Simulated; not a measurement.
# Li2S2Rb2, PBE: a self-consistent calculation at fixed positions

Program: an electronic-structure code (development build), plane waves with its own PAW datasets. The cell is strained, with displaced atoms. It was generated, and needn't be a real material.

## Input

Lengths are in Å, energies in eV and positions fractional. Keys for the starting density, mixing and convergence are left out.

```yaml
crystal:
  lattice:
    - [4.352654, 0.016828, 0.006313]
    - [0.016828, 4.329715, 0.060685]
    - [0.010353, 0.099518, 7.300221]
  atoms:
    - { symbol: Li, position: [0.022795, 0.012426, 0.002734] }
    - { symbol: Li, position: [0.465641, 0.510686, 0.989421] }
    - { symbol: S, position: [0.943954, 0.52073, 0.160099] }
    - { symbol: S, position: [0.466758, 0.020296, 0.787541] }
    - { symbol: Rb, position: [0.936585, 0.514725, 0.671994] }
    - { symbol: Rb, position: [0.536743, 0.991219, 0.26532] }
kpoints:
  mp_grid: { grid: [4, 4, 3], shift: [0.5, 0.5, 0.5] }
magnetization:
  spin_polarized: false
scf:
  occupations: { method: methfessel_paxton, width: 0.0841 }
  lower_state_search: "off"
hamiltonian:
  pseudopotentials: { kind: paw }
  xc: pbe
basis:
  ecutwfc: 420
```

## Result

- Free energy: -8754.5531 eV per cell, -1459.0922 eV per atom (its zero depends on the PAW datasets)
- Energy extrapolated to zero smearing: -8754.5531 eV per cell
- Valence electrons: 36
- k-points at the start of the run: 24
- Spin: not polarised

Electrons near each atom are the smooth valence density's integral over a sphere (radii in Å: Li 1.40, S 1.32, Rb 1.40). The spheres may overlap, only waves up to 11 Å⁻¹ are summed, and the values aren't ionic charges.

| Atom | Electrons |
|---|---|
| Li 1 | 2.85 |
| Li 2 | 2.82 |
| S 3 | 5.40 |
| S 4 | 5.33 |
| Rb 5 | 7.51 |
| Rb 6 | 7.55 |

Long-wave Fourier components of the smooth valence density, as the integral over the cell of the density times exp(-iG·r), in electrons:

| h k l | d, Å | Re | Im |
|---|---|---|---|
| 0 0 1 | 7.298 | 5.18 | 0.03 |
| 1 0 0 | 4.353 | -0.44 | 3.46 |
| 0 1 0 | 4.328 | 0.00 | 0.86 |
| 0 1 1 | 3.769 | 1.60 | -3.46 |
| 1 0 1 | 3.743 | 0.51 | 1.44 |
| 1 0 -1 | 3.734 | -2.02 | -4.04 |
| 0 1 -1 | 3.679 | 0.16 | 3.19 |
| 0 0 2 | 3.649 | -8.73 | -4.76 |
| 1 1 0 | 3.081 | -10.3 | -1.56 |
| 1 -1 0 | 3.057 | -9.37 | -2.69 |
| 1 1 1 | 2.861 | 5.28 | 0.33 |
| 1 -1 -1 | 2.838 | 1.41 | -0.04 |
| 0 1 2 | 2.829 | -2.06 | 6.61 |
| 1 1 -1 | 2.817 | 2.48 | -0.29 |

This state isn't known to be the ground state.
